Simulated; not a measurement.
# Ce2Zn3Mg2, r2SCAN: a self-consistent calculation at fixed positions

Program: an electronic-structure code (development build), plane waves with its own PAW datasets. The cell is a crystal's, with a point defect. It was generated, and needn't be a real material.

## Input

Lengths are in Å, energies in eV and positions fractional. Keys for the starting density, mixing and convergence are left out.

```yaml
crystal:
  lattice:
    - [-3.604749, 7.012048, 3.411754]
    - [3.51114, -0.120087, 3.558319]
    - [3.479437, 3.487561, -0.088385]
  atoms:
    - { symbol: Ce, position: [0.94987, 0.005359, 0.073911] }
    - { symbol: Ce, position: [0.496521, 0.480899, 0.978803] }
    - { symbol: Zn, position: [0.141062, 0.407271, 0.225356] }
    - { symbol: Zn, position: [0.611048, 0.944291, 0.221275] }
    - { symbol: Zn, position: [0.363986, 0.115727, 0.705932] }
    - { symbol: Mg, position: [0.247994, 0.832644, 0.465106] }
    - { symbol: Mg, position: [0.762241, 0.203324, 0.468833] }
kpoints:
  mp_grid: { grid: [3, 4, 5], shift: [0.0, 0.5, 0.5] }
magnetization:
  spin_polarized: false
scf:
  occupations: { method: fermi_dirac }
  lower_state_search: standard
hamiltonian:
  pseudopotentials: { kind: paw }
  xc: r2scan
basis:
  ecutwfc: 500
```

## Result

- Free energy: -27008.5934 eV per cell, -3858.3705 eV per atom (its zero depends on the PAW datasets)
- Energy extrapolated to zero smearing: -27008.3654 eV per cell
- Valence electrons: 80
- k-points at the start of the run: 30
- Spin: not polarised

Electrons near each atom are the smooth valence density's integral over a sphere (radii in Å: Ce 1.40, Zn 1.40, Mg 1.40). The spheres may overlap, only waves up to 11 Å⁻¹ are summed, and the values aren't ionic charges.

| Atom | Electrons |
|---|---|
| Ce 1 | 9.28 |
| Ce 2 | 9.33 |
| Zn 3 | 11.19 |
| Zn 4 | 11.40 |
| Zn 5 | 11.19 |
| Mg 6 | 8.92 |
| Mg 7 | 8.97 |

Long-wave Fourier components of the smooth valence density, as its integral over the cell times exp(-iG·r), in electrons:

| h k l | d, Å | Re | Im |
|---|---|---|---|
| 1 0 0 | 8.115 | -8.66 | -7.08 |
| 0 1 0 | 4.346 | 15.0 | -10.6 |
| 1 0 1 | 4.282 | 6.35 | -5.29 |
| 0 1 1 | 4.200 | -4.29 | 1.89 |
| 1 -1 0 | 4.170 | -6.85 | 9.02 |
| 0 0 1 | 4.120 | -2.17 | -15.5 |
| 2 0 0 | 4.058 | -5.37 | -4.13 |
| 1 1 1 | 3.986 | 4.81 | 9.91 |
| 1 1 0 | 3.563 | -1.29 | 5.17 |
| 2 0 1 | 3.523 | -0.05 | -2.36 |
| 1 -1 -1 | 3.518 | -3.74 | 0.89 |
| 2 -1 0 | 3.289 | -10.2 | 6.56 |
| 1 0 -1 | 3.268 | -5.92 | 10.5 |
| 2 1 1 | 3.169 | -2.92 | 0.83 |

This state isn't known to be the ground state.
